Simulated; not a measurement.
# GaIPb, a composed functional: a self-consistent calculation at fixed positions

Program: an electronic-structure code (development build), plane waves with its own PAW datasets. The cell is a known structure type with other elements put in, at an estimated volume. It was generated, and needn't be a real material.

## Input

Lengths are in Å, energies in eV and positions fractional. Keys for the starting density, mixing and convergence are left out.

```yaml
crystal:
  lattice:
    - [4.078737, 0.0, 0.0]
    - [-2.039368, 3.532293, 0.0]
    - [0.0, 0.0, 6.414672]
  atoms:
    - { symbol: Ga, position: [0.6667, 0.3333, 0.4227] }
    - { symbol: I, position: [0.3333, 0.6667, 0.7214] }
    - { symbol: Pb, position: [0.0, 0.0, 0.0] }
kpoints:
  mp_grid: { grid: [5, 5, 3], shift: [0.0, 0.0, 0.5] }
magnetization:
  spin_polarized: false
scf:
  occupations: { method: fermi_dirac }
  lower_state_search: "off"
hamiltonian:
  pseudopotentials: { kind: paw }
  xc: { exchange: r2scan, correlation: pbe }
basis:
  ecutwfc: 500
```

## Result

- Free energy: -23234.9360 eV per cell, -7744.9787 eV per atom (its zero depends on the PAW datasets)
- Energy extrapolated to zero smearing: -23234.9156 eV per cell
- Valence electrons: 44
- k-points at the start of the run: 24
- Spin: not polarised

Electrons near each atom are the smooth valence density's integral over a sphere (radii in Å: Ga 1.40, I 1.40, Pb 1.40). The spheres may overlap, only waves up to 11 Å⁻¹ are summed, and the values aren't ionic charges.

| Atom | Electrons |
|---|---|
| Ga 1 | 11.64 |
| I 2 | 15.16 |
| Pb 3 | 11.99 |

Long-wave Fourier components of the smooth valence density, as its integral over the cell times exp(-iG·r), in electrons:

| h k l | d, Å | Re | Im |
|---|---|---|---|
| 0 0 1 | 6.415 | -1.18 | 9.05 |
| 0 1 0 | 3.532 | -1.96 | 1.40 |
| 1 0 0 | 3.532 | -1.96 | -1.40 |
| 1 -1 0 | 3.532 | -1.97 | 1.40 |
| 0 0 2 | 3.207 | 3.25 | 3.94 |
| 0 1 1 | 3.094 | 0.14 | 2.49 |
| 0 1 -1 | 3.094 | 25.2 | 8.38 |
| 1 0 1 | 3.094 | 25.2 | -8.38 |
| 1 0 -1 | 3.094 | 0.14 | -2.49 |
| 1 -1 1 | 3.094 | 0.14 | 2.49 |
| 1 -1 -1 | 3.094 | 25.2 | 8.38 |
| 0 1 2 | 2.374 | 15.2 | -12.1 |
| 0 1 -2 | 2.374 | -0.84 | -8.53 |
| 1 0 2 | 2.374 | -0.84 | 8.53 |

This state isn't known to be the ground state.
